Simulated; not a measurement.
# Al2HgSe4, PBE: a self-consistent calculation at fixed positions

Program: an electronic-structure code (development build), plane waves with its own PAW datasets. The cell is strained, with displaced atoms. It was generated, and needn't be a real material.

## Input

Lengths are in Å, energies in eV and positions fractional. Keys for the starting density, mixing and convergence are left out.

```yaml
crystal:
  lattice:
    - [0.125913, 5.801264, 0.057803]
    - [5.593782, 0.125913, 0.111876]
    - [2.754596, 2.909209, -5.082741]
  atoms:
    - { symbol: Al, position: [0.748114, 0.242859, 0.535744] }
    - { symbol: Hg, position: [0.994701, 0.983795, 0.995233] }
    - { symbol: Se, position: [0.414603, 0.437181, 0.712312] }
    - { symbol: Se, position: [0.561116, 0.105627, 0.270731] }
    - { symbol: Se, position: [0.842432, 0.848717, 0.708807] }
    - { symbol: Se, position: [0.138809, 0.578998, 0.297962] }
    - { symbol: Al, position: [0.483812, 0.494032, 0.02266] }
kpoints:
  mp_grid: { grid: [4, 4, 4], shift: [0.5, 0.5, 0.5] }
magnetization:
  spin_polarized: false
scf:
  occupations: { method: fermi_dirac }
  lower_state_search: "off"
hamiltonian:
  pseudopotentials: { kind: paw }
  xc: pbe
basis:
  ecutwfc: 420
```

## Result

- Free energy: -36768.2969 eV per cell, -5252.6138 eV per atom (its zero depends on the PAW datasets)
- Energy extrapolated to zero smearing: -36768.2969 eV per cell
- Valence electrons: 90
- k-points at the start of the run: 32
- Spin: not polarised

Electrons near each atom are the smooth valence density's integral over a sphere (radii in Å: Al 1.40, Hg 1.40, Se 1.40). The spheres may overlap, only waves up to 11 Å⁻¹ are summed, and the values aren't ionic charges.

| Atom | Electrons |
|---|---|
| Al 1 | 2.43 |
| Hg 2 | 18.53 |
| Se 3 | 15.18 |
| Se 4 | 15.12 |
| Se 5 | 15.24 |
| Se 6 | 15.22 |
| Al 7 | 2.67 |

Long-wave Fourier components of the smooth valence density, as its integral over the cell times exp(-iG·r), in electrons:

| h k l | d, Å | Re | Im |
|---|---|---|---|
| 0 0 1 | 5.164 | 4.09 | 0.53 |
| 1 0 0 | 5.096 | 6.77 | 1.04 |
| 1 0 1 | 5.014 | 5.29 | 0.75 |
| 0 1 0 | 4.997 | 9.04 | 4.01 |
| 0 1 1 | 4.834 | 10.3 | -2.48 |
| 1 1 1 | 4.113 | 17.5 | 3.85 |
| 1 -1 0 | 3.938 | 16.1 | 2.49 |
| 1 1 0 | 3.286 | 9.23 | 43.4 |
| 1 -1 1 | 3.154 | 12.0 | 40.5 |
| 1 1 2 | 3.152 | 19.3 | -37.3 |
| 1 -1 -1 | 3.109 | 14.0 | -44.4 |
| 1 0 -1 | 2.985 | 19.4 | 0.51 |
| 0 1 -1 | 2.984 | 20.5 | 2.13 |
| 1 0 2 | 2.935 | 24.6 | 4.18 |

This state isn't known to be the ground state.
